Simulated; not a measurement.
# H8F2N2, PBE: a self-consistent calculation at fixed positions

Program: an electronic-structure code (development build), plane waves with its own PAW datasets. The cell is strained, with displaced atoms. It was generated, and needn't be a real material.

## Input

Lengths are in Å, energies in eV and positions fractional. Keys for the starting density, mixing and convergence are left out.

```yaml
crystal:
  lattice:
    - [2.267788, 3.950053, 0.027408]
    - [-2.309713, 3.974259, 0.050895]
    - [-0.037904, 0.072958, 7.097148]
  atoms:
    - { symbol: H, position: [0.462116, 0.084628, 0.428219] }
    - { symbol: H, position: [0.912318, 0.542809, 0.921174] }
    - { symbol: H, position: [0.460409, 0.467489, 0.427034] }
    - { symbol: H, position: [0.545705, 0.913583, 0.911267] }
    - { symbol: H, position: [0.067596, 0.469802, 0.419102] }
    - { symbol: H, position: [0.557867, 0.526949, 0.93893] }
    - { symbol: H, position: [0.329721, 0.330134, 0.218463] }
    - { symbol: H, position: [0.666543, 0.660172, 0.718248] }
    - { symbol: F, position: [0.338667, 0.336427, 0.002427] }
    - { symbol: F, position: [0.687064, 0.65516, 0.500231] }
    - { symbol: "N", position: [0.348218, 0.328534, 0.368705] }
    - { symbol: "N", position: [0.672063, 0.660654, 0.871977] }
kpoints:
  mp_grid: { grid: [5, 5, 3], shift: [0.5, 0.0, 0.0] }
magnetization:
  spin_polarized: false
scf:
  occupations: { method: fermi_dirac }
  lower_state_search: "off"
hamiltonian:
  pseudopotentials: { kind: paw }
  xc: pbe
basis:
  ecutwfc: 420
```

## Result

- Free energy: -2516.8782 eV per cell, -209.7398 eV per atom (its zero depends on the PAW datasets)
- Energy extrapolated to zero smearing: -2516.8782 eV per cell
- Valence electrons: 32
- k-points at the start of the run: 38
- Spin: not polarised

Electrons near each atom are the smooth valence density's integral over a sphere (radii in Å: H 0.66, F 0.96, N 1.02). The spheres may overlap, only waves up to 11 Å⁻¹ are summed, and the values aren't ionic charges.

| Atom | Electrons |
|---|---|
| H 1 | 0.89 |
| H 2 | 0.96 |
| H 3 | 0.83 |
| H 4 | 0.89 |
| H 5 | 0.73 |
| H 6 | 0.84 |
| H 7 | 0.87 |
| H 8 | 0.84 |
| F 9 | 6.69 |
| F 10 | 6.69 |
| N 11 | 5.48 |
| N 12 | 5.59 |

Long-wave Fourier components of the smooth valence density, as its integral over the cell times exp(-iG·r), in electrons:

| h k l | d, Å | Re | Im |
|---|---|---|---|
| 0 0 1 | 7.096 | 0.07 | -0.16 |
| 0 1 0 | 3.981 | -13.0 | -0.32 |
| 1 1 0 | 3.961 | -12.1 | 0.41 |
| 1 0 0 | 3.946 | -12.0 | 0.89 |
| 0 0 2 | 3.548 | 12.5 | 10.1 |
| 0 1 1 | 3.501 | -6.46 | -4.69 |
| 1 1 1 | 3.489 | 7.00 | 4.59 |
| 1 0 1 | 3.450 | -7.00 | -4.78 |
| 1 0 -1 | 3.447 | 5.80 | -5.47 |
| 0 1 -1 | 3.444 | 6.47 | -4.56 |
| 1 1 -1 | 3.430 | -6.14 | 4.85 |
| 0 1 2 | 2.674 | -5.66 | -3.77 |
| 1 1 2 | 2.670 | -4.91 | -3.51 |
| 1 0 2 | 2.640 | -5.09 | -3.24 |

This state isn't known to be the ground state.
